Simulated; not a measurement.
# HfCo2Sn, PBE: a self-consistent calculation at fixed positions

Program: an electronic-structure code (development build), plane waves with its own PAW datasets. The cell matches entry 1540771 of the Crystallography Open Database, at 0.992 times its volume per atom.

## Input

Lengths are in Å, energies in eV and positions fractional. Keys for the starting density, mixing and convergence are left out.

```yaml
crystal:
  lattice:
    - [0.0, 3.100536, 3.100536]
    - [3.100536, 0.0, 3.100536]
    - [3.100536, 3.100536, 0.0]
  atoms:
    - { symbol: Hf, position: [0.0, 0.0, 0.0] }
    - { symbol: Co, position: [0.25, 0.25, 0.25] }
    - { symbol: Co, position: [0.75, 0.75, 0.75] }
    - { symbol: Sn, position: [0.5, 0.5, 0.5] }
kpoints:
  mp_grid: { grid: [5, 5, 5], shift: [0.0, 0.0, 0.0] }
magnetization:
  spin_polarized: false
scf:
  occupations: { method: fermi_dirac }
  lower_state_search: "off"
hamiltonian:
  pseudopotentials: { kind: paw }
  xc: pbe
basis:
  ecutwfc: 420
```

## Result

- Free energy: -31999.2254 eV per cell, -7999.8064 eV per atom (its zero depends on the PAW datasets)
- Energy extrapolated to zero smearing: -31999.1496 eV per cell
- Valence electrons: 74
- k-points at the start of the run: 10
- Spin: not polarised

Electrons near each atom are the smooth valence density's integral over a sphere (radii in Å: Hf 1.40, Co 1.39, Sn 1.40). The spheres may overlap, only waves up to 11 Å⁻¹ are summed, and the values aren't ionic charges.

| Atom | Electrons |
|---|---|
| Hf 1 | 24.08 |
| Co 2 | 16.94 |
| Co 3 | 16.94 |
| Sn 4 | 12.47 |

Long-wave Fourier components of the smooth valence density, as its integral over the cell times exp(-iG·r), in electrons:

| h k l | d, Å | Re | Im |
|---|---|---|---|
| 0 0 1 | 3.580 | 9.94 | 0.00 |
| 0 1 0 | 3.580 | 9.94 | 0.00 |
| 1 0 0 | 3.580 | 9.94 | 0.00 |
| 1 1 1 | 3.580 | 9.94 | 0.00 |
| 0 1 1 | 3.100 | 0.41 | 0.00 |
| 1 0 1 | 3.100 | 0.41 | 0.00 |
| 1 1 0 | 3.100 | 0.41 | 0.00 |
| 1 2 1 | 2.192 | 39.9 | 0.00 |
| 2 1 1 | 2.192 | 39.9 | 0.00 |
| 0 1 -1 | 2.192 | 39.9 | 0.00 |
| 1 0 -1 | 2.192 | 39.9 | 0.00 |
| 1 1 2 | 2.192 | 39.9 | 0.00 |
| 1 -1 0 | 2.192 | 39.9 | 0.00 |
| 0 1 2 | 1.870 | 6.40 | 0.00 |

This state isn't known to be the ground state.
